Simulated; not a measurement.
# Au2Br6Cs2, PBE0: a self-consistent calculation at fixed positions

Program: an electronic-structure code (development build), plane waves with its own PAW datasets. The cell is a known structure type with other elements put in, at an estimated volume. It was generated, and needn't be a real material.

## Input

Lengths are in Å, energies in eV and positions fractional. Keys for the starting density, mixing and convergence are left out.

```yaml
crystal:
  lattice:
    - [0.0, 7.675596, 0.0]
    - [7.675596, 0.0, 0.0]
    - [3.837798, 3.837798, -5.5813]
  atoms:
    - { symbol: Au, position: [0.5, 0.5, 0.0] }
    - { symbol: Br, position: [0.225, 0.225, 0.55] }
    - { symbol: Br, position: [0.775, 0.775, 0.45] }
    - { symbol: Cs, position: [0.75, 0.25, 0.5] }
    - { symbol: Cs, position: [0.25, 0.75, 0.5] }
    - { symbol: Br, position: [0.273, 0.273, 0.0] }
    - { symbol: Br, position: [0.273, 0.727, 0.0] }
    - { symbol: Br, position: [0.727, 0.727, 0.0] }
    - { symbol: Br, position: [0.727, 0.273, 0.0] }
    - { symbol: Au, position: [0.0, 0.0, 0.0] }
kpoints:
  mp_grid: { grid: [2, 2, 2], shift: [0, 0, 0] }
magnetization:
  spin_polarized: false
scf:
  occupations: { method: methfessel_paxton, width: 0.0323 }
hamiltonian:
  pseudopotentials: { kind: paw }
  xc: pbe0
basis:
  ecutwfc: 420
```

## Result

The hybrid ran on the mesh above. Its free energy and density were then corrected to a 3×3×3 mesh, by adding the change that a PBE run showed between the two meshes.

- Free energy: -54367.0055 eV per cell, -5436.7006 eV per atom (its zero depends on the PAW datasets)
- Valence electrons: 98
- k-points at the start of the run: 4
- Spin: not polarised

Electrons near each atom are the smooth valence density's integral over a sphere (radii in Å: Au 1.40, Br 1.40, Cs 1.40). The spheres may overlap, only waves up to 11 Å⁻¹ are summed, and the values aren't ionic charges.

| Atom | Electrons |
|---|---|
| Au 1 | 17.92 |
| Br 2 | 6.12 |
| Br 3 | 6.12 |
| Cs 4 | 6.68 |
| Cs 5 | 6.68 |
| Br 6 | 6.11 |
| Br 7 | 6.11 |
| Br 8 | 6.11 |
| Br 9 | 6.11 |
| Au 10 | 17.76 |

Long-wave Fourier components of the smooth valence density, as its integral over the cell times exp(-iG·r), in electrons:

| h k l | d, Å | Re | Im |
|---|---|---|---|
| 0 1 0 | 6.325 | -1.43 | 0.00 |
| 0 1 1 | 6.325 | -1.43 | 0.00 |
| 1 0 0 | 6.325 | -1.43 | 0.00 |
| 1 0 1 | 6.325 | -1.43 | 0.00 |
| 0 0 1 | 5.581 | 31.3 | 0.00 |
| 1 1 1 | 5.428 | 31.1 | 0.00 |
| 1 -1 0 | 5.428 | 31.1 | 0.00 |
| 1 1 0 | 3.891 | 29.3 | 0.00 |
| 1 1 2 | 3.891 | 29.3 | 0.00 |
| 1 -1 1 | 3.891 | 29.3 | 0.00 |
| 1 -1 -1 | 3.891 | 29.3 | 0.00 |
| 0 2 1 | 3.838 | 29.1 | 0.00 |
| 2 0 1 | 3.838 | 29.1 | 0.00 |
| 0 1 2 | 3.348 | -5.02 | 0.00 |

This state isn't known to be the ground state.
